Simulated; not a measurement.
# Au2S2Se, PBE: a self-consistent calculation at fixed positions

Program: an electronic-structure code (development build), plane waves with its own PAW datasets. The cell is a known structure type with other elements put in, at an estimated volume. It was generated, and needn't be a real material.

## Input

Lengths are in Å, energies in eV and positions fractional. Keys for the starting density, mixing and convergence are left out.

```yaml
crystal:
  lattice:
    - [2.05803, 3.56461, 0.0]
    - [-2.05803, 3.56461, 0.0]
    - [0.0, 0.0, 7.204623]
  atoms:
    - { symbol: Au, position: [0.3333, 0.3334, 0.29] }
    - { symbol: Au, position: [0.6667, 0.6666, 0.71] }
    - { symbol: S, position: [0.3333, 0.3334, 0.62] }
    - { symbol: S, position: [0.6667, 0.6666, 0.38] }
    - { symbol: Se, position: [0.0, 0.0, 0.0] }
kpoints:
  mp_grid: { grid: [5, 5, 3], shift: [0.0, 0.0, 0.5] }
magnetization:
  spin_polarized: false
scf:
  occupations: { method: fermi_dirac, width: 0.0206 }
  lower_state_search: "off"
hamiltonian:
  pseudopotentials: { kind: paw }
  xc: pbe
basis:
  ecutwfc: 420
```

## Result

- Free energy: -33568.9688 eV per cell, -6713.7938 eV per atom (its zero depends on the PAW datasets)
- Energy extrapolated to zero smearing: -33568.9630 eV per cell
- Valence electrons: 66
- k-points at the start of the run: 24
- Spin: not polarised

Electrons near each atom are the smooth valence density's integral over a sphere (radii in Å: Au 1.40, S 1.32, Se 1.40). The spheres may overlap, only waves up to 11 Å⁻¹ are summed, and the values aren't ionic charges.

| Atom | Electrons |
|---|---|
| Au 1 | 17.90 |
| Au 2 | 17.90 |
| S 3 | 5.42 |
| S 4 | 5.42 |
| Se 5 | 14.59 |

Long-wave Fourier components of the smooth valence density, as its integral over the cell times exp(-iG·r), in electrons:

| h k l | d, Å | Re | Im |
|---|---|---|---|
| 0 0 1 | 7.205 | -1.28 | 0.00 |
| 0 0 2 | 3.602 | -11.0 | 0.00 |
| 0 1 0 | 3.565 | -4.62 | 0.00 |
| 1 0 0 | 3.565 | -4.60 | 0.00 |
| 1 1 0 | 3.565 | -4.60 | 0.00 |
| 0 1 1 | 3.195 | -0.89 | 0.00 |
| 0 1 -1 | 3.195 | 33.6 | 0.00 |
| 1 0 1 | 3.195 | -0.90 | 0.00 |
| 1 0 -1 | 3.195 | 33.6 | 0.00 |
| 1 1 1 | 3.195 | 33.6 | 0.00 |
| 1 1 -1 | 3.195 | -0.90 | 0.00 |
| 0 1 2 | 2.534 | 23.2 | 0.00 |
| 0 1 -2 | 2.534 | 12.8 | 0.00 |
| 1 0 2 | 2.534 | 23.2 | 0.00 |

This state isn't known to be the ground state.
